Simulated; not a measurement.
# Hg3Sr3O6NaS, r2SCAN: a self-consistent calculation at fixed positions

Program: an electronic-structure code (development build), plane waves with its own PAW datasets. The cell is a stack of two films. It was generated, and needn't be a real material.

## Input

Lengths are in Å, energies in eV and positions fractional. Keys for the starting density, mixing and convergence are left out.

```yaml
crystal:
  lattice:
    - [3.938341, 0.006905, 0.014246]
    - [-1.96319, 3.406104, 0.007525]
    - [0.081749, 0.09706, 22.501565]
  atoms:
    - { symbol: Hg, position: [0.721531, 0.003488, 0.228775] }
    - { symbol: Hg, position: [0.283375, 0.432806, 0.776873] }
    - { symbol: Hg, position: [0.948075, 0.697605, 0.50173] }
    - { symbol: Sr, position: [0.702466, 0.058387, 0.647553] }
    - { symbol: Sr, position: [0.304003, 0.42955, 0.363815] }
    - { symbol: Sr, position: [0.908972, 0.674774, 0.093085] }
    - { symbol: O, position: [0.940135, 0.682895, 0.583922] }
    - { symbol: O, position: [0.651955, 0.060627, 0.317497] }
    - { symbol: O, position: [0.343646, 0.461163, 0.038648] }
    - { symbol: O, position: [0.99663, 0.691305, 0.419711] }
    - { symbol: O, position: [0.317896, 0.466108, 0.685711] }
    - { symbol: O, position: [0.657781, 0.068364, 0.143513] }
    - { symbol: Na, position: [0.528767, 0.910483, 0.946307] }
    - { symbol: S, position: [0.882482, 0.511445, 0.876971] }
kpoints:
  mp_grid: { grid: [5, 5, 1], shift: [0.5, 0.5, 0.5] }
magnetization:
  spin_polarized: false
scf:
  occupations: { method: gaussian, width: 0.1397 }
  lower_state_search: "off"
hamiltonian:
  pseudopotentials: { kind: paw }
  xc: r2scan
basis:
  ecutwfc: 500
```

## Result

- Free energy: -57958.6318 eV per cell, -4139.9023 eV per atom (its zero depends on the PAW datasets)
- Energy extrapolated to zero smearing: -57958.5758 eV per cell
- Valence electrons: 141
- k-points at the start of the run: 13
- Spin: not polarised

Electrons near each atom are the smooth valence density's integral over a sphere (radii in Å: Hg 1.40, Sr 1.40, O 0.95, Na 1.40, S 1.32). The spheres may overlap, only waves up to 11 Å⁻¹ are summed, and the values aren't ionic charges.

| Atom | Electrons |
|---|---|
| Hg 1 | 18.77 |
| Hg 2 | 18.48 |
| Hg 3 | 19.21 |
| Sr 4 | 8.17 |
| Sr 5 | 8.12 |
| Sr 6 | 8.13 |
| O 7 | 5.72 |
| O 8 | 5.64 |
| O 9 | 5.50 |
| O 10 | 5.75 |
| O 11 | 5.67 |
| O 12 | 5.65 |
| Na 13 | 8.28 |
| S 14 | 5.07 |

Long-wave Fourier components of the smooth valence density, as its integral over the cell times exp(-iG·r), in electrons:

| h k l | d, Å | Re | Im |
|---|---|---|---|
| 0 0 1 | 22.500 | -11.0 | -3.75 |
| 0 0 2 | 11.250 | -8.74 | -4.77 |
| 0 0 3 | 7.500 | -10.0 | -4.25 |
| 0 0 4 | 5.625 | 14.7 | -0.27 |
| 0 0 5 | 4.500 | -0.95 | 1.66 |
| 0 0 6 | 3.750 | -3.56 | 3.50 |
| 1 0 0 | 3.415 | 3.49 | 12.2 |
| 0 1 0 | 3.409 | -7.16 | 14.5 |
| 1 -1 0 | 3.405 | -4.59 | 18.9 |
| 1 0 1 | 3.382 | 4.12 | -2.42 |
| 0 1 1 | 3.375 | 10.5 | -40.7 |
| 1 0 -1 | 3.372 | -50.4 | -2.57 |
| 1 -1 1 | 3.368 | -1.27 | 32.1 |
| 0 1 -1 | 3.367 | 3.49 | 15.4 |

This state isn't known to be the ground state.
